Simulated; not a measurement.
# BaY2NiO5, a composed functional: a self-consistent calculation at fixed positions

Program: an electronic-structure code (development build), plane waves with its own PAW datasets. The cell matches entry 1546944 of the Crystallography Open Database, at 1.021 times its volume per atom.

## Input

Lengths are in Å, energies in eV and positions fractional. Keys for the starting density, mixing and convergence are left out.

```yaml
crystal:
  lattice:
    - [-1.89381111, 2.9008896, 5.70157489]
    - [1.89381111, -2.9008896, 5.70157489]
    - [1.89381111, 2.9008896, -5.70157489]
  atoms:
    - { symbol: Ba, position: [0.5, 0.0, 0.5] }
    - { symbol: "Y", position: [0.2027, 0.2027, 0.0] }
    - { symbol: "Y", position: [0.7973, 0.7973, 0.0] }
    - { symbol: Ni, position: [0.0, 0.5, 0.5] }
    - { symbol: O, position: [0.3895, 0.6487, 0.7408] }
    - { symbol: O, position: [0.9079, 0.6487, 0.2592] }
    - { symbol: O, position: [0.6105, 0.3513, 0.2592] }
    - { symbol: O, position: [0.0921, 0.3513, 0.7408] }
    - { symbol: O, position: [0.0, 0.0, 0.0] }
kpoints:
  mp_grid: { grid: [4, 5, 6], shift: [0.5, 0.0, 0.0] }
magnetization:
  spin_polarized: false
scf:
  occupations: { method: fermi_dirac }
  lower_state_search: "off"
hamiltonian:
  pseudopotentials: { kind: paw }
  xc: { exchange: r2scan, correlation: pbesol }
basis:
  ecutwfc: 500
```

## Result

- Free energy: -22421.0566 eV per cell, -2491.2285 eV per atom (its zero depends on the PAW datasets)
- Energy extrapolated to zero smearing: -22420.9839 eV per cell
- Valence electrons: 80
- k-points at the start of the run: 60
- Spin: not polarised

Electrons near each atom are the smooth valence density's integral over a sphere (radii in Å: Ba 1.40, Y 1.40, Ni 1.38, O 0.95). The spheres may overlap, only waves up to 11 Å⁻¹ are summed, and the values aren't ionic charges.

| Atom | Electrons |
|---|---|
| Ba 1 | 7.34 |
| Y 2 | 8.94 |
| Y 3 | 8.94 |
| Ni 4 | 17.97 |
| O 5 | 5.71 |
| O 6 | 5.71 |
| O 7 | 5.71 |
| O 8 | 5.71 |
| O 9 | 5.82 |

Long-wave Fourier components of the smooth valence density, as its integral over the cell times exp(-iG·r), in electrons:

| h k l | d, Å | Re | Im |
|---|---|---|---|
| 1 1 -1 | 5.702 | 8.37 | 0.00 |
| 0 1 -1 | 5.171 | 20.6 | 0.00 |
| 1 0 0 | 5.171 | 20.6 | 0.00 |
| 0 1 0 | 3.595 | -13.4 | 0.00 |
| 1 0 -1 | 3.595 | -13.4 | 0.00 |
| 1 2 -2 | 3.179 | 5.03 | 0.00 |
| 2 1 -1 | 3.179 | 5.03 | 0.00 |
| 0 0 1 | 3.172 | -2.69 | 0.00 |
| 1 -1 0 | 3.172 | -2.69 | 0.00 |
| 1 -1 1 | 2.901 | 13.2 | 0.00 |
| 2 2 -2 | 2.851 | 9.77 | 0.00 |
| 0 2 -1 | 2.772 | -19.3 | 0.00 |
| 1 1 0 | 2.772 | -19.3 | 0.00 |
| 1 1 -2 | 2.772 | -19.3 | 0.00 |

This state isn't known to be the ground state.
